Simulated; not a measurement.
# SrAlGeH, PBE: a self-consistent calculation at fixed positions

Program: an electronic-structure code (development build), plane waves with its own PAW datasets. The cell is a known structure type with other elements put in, then strained and with its atoms displaced. It was generated, and needn't be a real material.

## Input

Lengths are in Å, energies in eV and positions fractional. Keys for the starting density, mixing and convergence are left out.

```yaml
crystal:
  lattice:
    - [2.064527, 3.538291, -0.003429]
    - [-2.062323, 3.537019, -0.040596]
    - [0.044621, -0.030515, 4.963213]
  atoms:
    - { symbol: Sr, position: [0.016809, 0.988808, 0.999211] }
    - { symbol: Al, position: [0.653269, 0.681162, 0.528772] }
    - { symbol: Ge, position: [0.320326, 0.337665, 0.446337] }
    - { symbol: H, position: [0.680189, 0.649332, 0.865176] }
kpoints:
  mp_grid: { grid: [5, 5, 4], shift: [0.5, 0.5, 0.5] }
magnetization:
  spin_polarized: false
scf:
  occupations: { method: fermi_dirac }
  lower_state_search: "off"
hamiltonian:
  pseudopotentials: { kind: paw }
  xc: pbe
basis:
  ecutwfc: 420
```

## Result

- Free energy: -8394.3921 eV per cell, -2098.5980 eV per atom (its zero depends on the PAW datasets)
- Energy extrapolated to zero smearing: -8394.3916 eV per cell
- Valence electrons: 28
- k-points at the start of the run: 50
- Spin: not polarised

Electrons near each atom are the smooth valence density's integral over a sphere (radii in Å: Sr 1.40, Al 1.40, Ge 1.40, H 0.66). The spheres may overlap, only waves up to 11 Å⁻¹ are summed, and the values aren't ionic charges.

| Atom | Electrons |
|---|---|
| Sr 1 | 8.10 |
| Al 2 | 2.44 |
| Ge 3 | 13.25 |
| H 4 | 0.71 |

Long-wave Fourier components of the smooth valence density, as its integral over the cell times exp(-iG·r), in electrons:

| h k l | d, Å | Re | Im |
|---|---|---|---|
| 0 0 1 | 4.962 | -5.29 | -3.00 |
| 1 0 0 | 3.566 | 0.05 | -8.80 |
| 0 1 0 | 3.563 | -0.95 | -7.27 |
| 1 1 0 | 3.538 | -1.19 | 7.26 |
| 0 1 -1 | 2.925 | 12.4 | 6.70 |
| 1 0 1 | 2.909 | 4.88 | 8.85 |
| 1 1 -1 | 2.897 | 6.11 | -9.18 |
| 1 0 -1 | 2.883 | 11.6 | 6.66 |
| 0 1 1 | 2.865 | 5.71 | 9.24 |
| 1 1 1 | 2.864 | 12.4 | -6.27 |
| 0 0 2 | 2.481 | 10.3 | 5.98 |
| 1 -1 0 | 2.063 | 10.2 | 0.25 |
| 0 1 -2 | 2.057 | -3.93 | -2.16 |
| 2 1 0 | 2.048 | 10.1 | 0.62 |

This state isn't known to be the ground state.
